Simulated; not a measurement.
# S4Pd3Cs2, PBE: a self-consistent calculation at fixed positions

Program: an electronic-structure code (development build), plane waves with its own PAW datasets. The cell is a crystal's, with a point defect. It was generated, and needn't be a real material.

## Input

Lengths are in Å, energies in eV and positions fractional. Keys for the starting density, mixing and convergence are left out.

```yaml
crystal:
  lattice:
    - [3.033313, 0.032915, 5.189723]
    - [3.095989, -6.828498, -0.079798]
    - [3.154911, -0.034596, -5.26015]
  atoms:
    - { symbol: S, position: [0.569542, 0.253285, 0.203947] }
    - { symbol: S, position: [0.215694, 0.219522, 0.555641] }
    - { symbol: S, position: [0.424078, 0.797538, 0.761603] }
    - { symbol: Pd, position: [0.804232, 0.792769, 0.459699] }
    - { symbol: Cs, position: [0.171461, 0.654072, 0.166851] }
    - { symbol: Cs, position: [0.832881, 0.311814, 0.83796] }
    - { symbol: S, position: [0.516543, 0.991698, 0.518327] }
    - { symbol: Pd, position: [0.009604, 0.995352, 0.483255] }
    - { symbol: Pd, position: [0.467372, 0.00634, 0.999578] }
kpoints:
  mp_grid: { grid: [4, 3, 4], shift: [0.5, 0.0, 0.5] }
magnetization:
  spin_polarized: false
scf:
  occupations: { method: fermi_dirac }
  lower_state_search: "off"
hamiltonian:
  pseudopotentials: { kind: paw }
  xc: pbe
basis:
  ecutwfc: 420
```

## Result

- Free energy: -35868.7213 eV per cell, -3985.4135 eV per atom (its zero depends on the PAW datasets)
- Energy extrapolated to zero smearing: -35868.7123 eV per cell
- Valence electrons: 96
- k-points at the start of the run: 24
- Spin: not polarised

Electrons near each atom are the smooth valence density's integral over a sphere (radii in Å: S 1.32, Pd 1.40, Cs 1.40). The spheres may overlap, only waves up to 11 Å⁻¹ are summed, and the values aren't ionic charges.

| Atom | Electrons |
|---|---|
| S 1 | 5.31 |
| S 2 | 5.48 |
| S 3 | 5.64 |
| Pd 4 | 17.81 |
| Cs 5 | 6.70 |
| Cs 6 | 6.70 |
| S 7 | 5.47 |
| Pd 8 | 18.05 |
| Pd 9 | 17.51 |

Long-wave Fourier components of the smooth valence density, as the integral over the cell of the density times exp(-iG·r), in electrons:

| h k l | d, Å | Re | Im |
|---|---|---|---|
| 0 1 0 | 6.827 | 38.0 | 9.83 |
| 1 0 -1 | 5.224 | -30.5 | -8.98 |
| 0 1 1 | 5.016 | -6.39 | -12.2 |
| 0 0 1 | 4.992 | -15.6 | -3.35 |
| 1 0 0 | 4.927 | -0.50 | 6.24 |
| 1 1 0 | 4.907 | -11.8 | 4.48 |
| 1 -1 -1 | 4.175 | -40.1 | 3.11 |
| 1 1 -1 | 4.123 | -22.8 | -7.08 |
| 0 2 1 | 3.486 | 2.33 | -7.54 |
| 0 1 -1 | 3.462 | -12.6 | -11.1 |
| 1 -1 0 | 3.455 | 2.24 | -4.34 |
| 1 2 0 | 3.434 | -16.1 | -10.5 |
| 0 2 0 | 3.414 | 4.75 | 6.66 |
| 1 1 1 | 3.094 | 4.59 | -7.02 |

This state isn't known to be the ground state.
